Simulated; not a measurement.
# N2BCl2Sr2, a composed functional: a self-consistent calculation at fixed positions

Program: an electronic-structure code (development build), plane waves with its own PAW datasets. The cell is a known structure type with other elements put in, at an estimated volume. It was generated, and needn't be a real material.

## Input

Lengths are in Å, energies in eV and positions fractional. Keys for the starting density, mixing and convergence are left out.

```yaml
crystal:
  lattice:
    - [0.0, 4.2679, 0.0]
    - [4.830605, -2.13395, 0.0]
    - [0.992778, 0.0, -7.210943]
  atoms:
    - { symbol: "N", position: [0.1156, 0.2312, 0.5542] }
    - { symbol: "N", position: [0.8844, 0.7688, 0.4458] }
    - { symbol: B, position: [0.0, 0.0, 0.5] }
    - { symbol: Cl, position: [0.37041, 0.74082, 0.85173] }
    - { symbol: Cl, position: [0.62959, 0.25918, 0.14827] }
    - { symbol: Sr, position: [0.31766, 0.63532, 0.27079] }
    - { symbol: Sr, position: [0.68234, 0.36468, 0.72921] }
kpoints:
  mp_grid: { grid: [3, 2, 2], shift: [0, 0, 0] }
magnetization:
  spin_polarized: false
scf:
  occupations: { method: fermi_dirac, width: 0.1281 }
hamiltonian:
  pseudopotentials: { kind: paw }
  xc: { exchange: pbesol, correlation: pbesol, exx: { coeff: 0.282 } }
basis:
  ecutwfc: 420
```

## Result

The hybrid ran on the mesh above. Its free energy and density were then corrected to a 5×4×3 mesh, by adding the change that a PBEsol run showed between the two meshes.

- Free energy: -10082.4667 eV per cell, -1440.3524 eV per atom (its zero depends on the PAW datasets)
- Valence electrons: 47
- k-points at the start of the run: 8
- Spin: not polarised

Electrons near each atom are the smooth valence density's integral over a sphere (radii in Å: N 1.02, B 1.15, Cl 1.28, Sr 1.40). The spheres may overlap, only waves up to 11 Å⁻¹ are summed, and the values aren't ionic charges.

| Atom | Electrons |
|---|---|
| N 1 | 5.15 |
| N 2 | 5.15 |
| B 3 | 5.19 |
| Cl 4 | 6.26 |
| Cl 5 | 6.26 |
| Sr 6 | 8.00 |
| Sr 7 | 8.00 |

Long-wave Fourier components of the smooth valence density, as its integral over the cell times exp(-iG·r), in electrons:

| h k l | d, Å | Re | Im |
|---|---|---|---|
| 0 0 1 | 7.211 | -6.29 | 0.00 |
| 0 1 0 | 4.785 | -6.73 | 0.00 |
| 0 1 1 | 4.264 | 2.21 | 0.00 |
| 1 0 0 | 3.898 | -3.52 | 0.00 |
| 1 -1 0 | 3.898 | -3.47 | 0.00 |
| 0 1 -1 | 3.758 | -5.81 | 0.00 |
| 0 0 2 | 3.606 | -5.53 | 0.00 |
| 1 0 1 | 3.512 | -13.2 | 0.00 |
| 1 -1 -1 | 3.512 | -13.1 | 0.00 |
| 1 0 -1 | 3.352 | -6.67 | 0.00 |
| 1 -1 1 | 3.352 | -6.89 | 0.00 |
| 0 1 2 | 3.089 | -5.34 | 0.00 |
| 1 0 2 | 2.723 | 12.7 | 0.00 |
| 1 -1 -2 | 2.723 | 12.7 | 0.00 |

This state isn't known to be the ground state.
